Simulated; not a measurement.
# SiCaO4Y2, a composed functional: a self-consistent calculation at fixed positions

Program: an electronic-structure code (development build), plane waves with its own PAW datasets. The cell is a known structure type with other elements put in, then strained and with its atoms displaced. It was generated, and needn't be a real material.

## Input

Lengths are in Å, energies in eV and positions fractional. Keys for the starting density, mixing and convergence are left out.

```yaml
crystal:
  lattice:
    - [-2.864607, 2.824508, 3.524986]
    - [2.824178, -2.93515, 3.579621]
    - [2.846492, 2.917035, -3.61108]
  atoms:
    - { symbol: Si, position: [0.063434, 0.967837, 0.037612] }
    - { symbol: Ca, position: [0.492098, 0.499227, 0.020375] }
    - { symbol: O, position: [0.311764, 0.338798, 0.333414] }
    - { symbol: O, position: [0.660846, 0.024882, 0.988154] }
    - { symbol: O, position: [0.962291, 0.978645, 0.648178] }
    - { symbol: O, position: [0.065412, 0.660444, 0.958558] }
    - { symbol: "Y", position: [0.734084, 0.265854, 0.534768] }
    - { symbol: "Y", position: [0.232372, 0.741098, 0.425848] }
kpoints:
  mp_grid: { grid: [4, 4, 5], shift: [0.5, 0.5, 0.5] }
magnetization:
  spin_polarized: false
scf:
  occupations: { method: fermi_dirac }
  lower_state_search: "off"
hamiltonian:
  pseudopotentials: { kind: paw }
  xc: { exchange: { b88: 0.61, rpbe: 0.39 }, correlation: pbe }
basis:
  ecutwfc: 420
```

## Result

- Free energy: -12458.1932 eV per cell, -1557.2741 eV per atom (its zero depends on the PAW datasets)
- Energy extrapolated to zero smearing: -12458.1037 eV per cell
- Valence electrons: 60
- k-points at the start of the run: 40
- Spin: not polarised

Electrons near each atom are the smooth valence density's integral over a sphere (radii in Å: Si 1.40, Ca 1.40, O 0.95, Y 1.40). The spheres may overlap, only waves up to 11 Å⁻¹ are summed, and the values aren't ionic charges.

| Atom | Electrons |
|---|---|
| Si 1 | 5.66 |
| Ca 2 | 8.59 |
| O 3 | 5.84 |
| O 4 | 5.57 |
| O 5 | 5.66 |
| O 6 | 6.06 |
| Y 7 | 9.32 |
| Y 8 | 9.29 |

Long-wave Fourier components of the smooth valence density, as its integral over the cell times exp(-iG·r), in electrons:

| h k l | d, Å | Re | Im |
|---|---|---|---|
| 0 1 -1 | 4.532 | -3.15 | -0.47 |
| 1 0 -1 | 4.456 | 4.68 | -4.26 |
| 0 1 0 | 4.407 | -1.33 | 0.18 |
| 1 0 0 | 4.399 | -0.23 | -2.42 |
| 1 -1 0 | 4.047 | -3.01 | -0.14 |
| 0 0 1 | 4.021 | -0.19 | -1.72 |
| 1 1 -1 | 3.551 | -8.57 | 2.11 |
| 1 -1 1 | 2.870 | 5.02 | 0.23 |
| 1 -1 -1 | 2.835 | 3.51 | 2.42 |
| 1 1 -2 | 2.701 | 15.0 | 12.3 |
| 0 2 -1 | 2.687 | 11.8 | -12.4 |
| 2 0 -1 | 2.651 | 12.1 | -13.8 |
| 1 1 0 | 2.623 | 13.6 | 13.5 |
| 1 -2 1 | 2.432 | -5.68 | 10.4 |

This state isn't known to be the ground state.
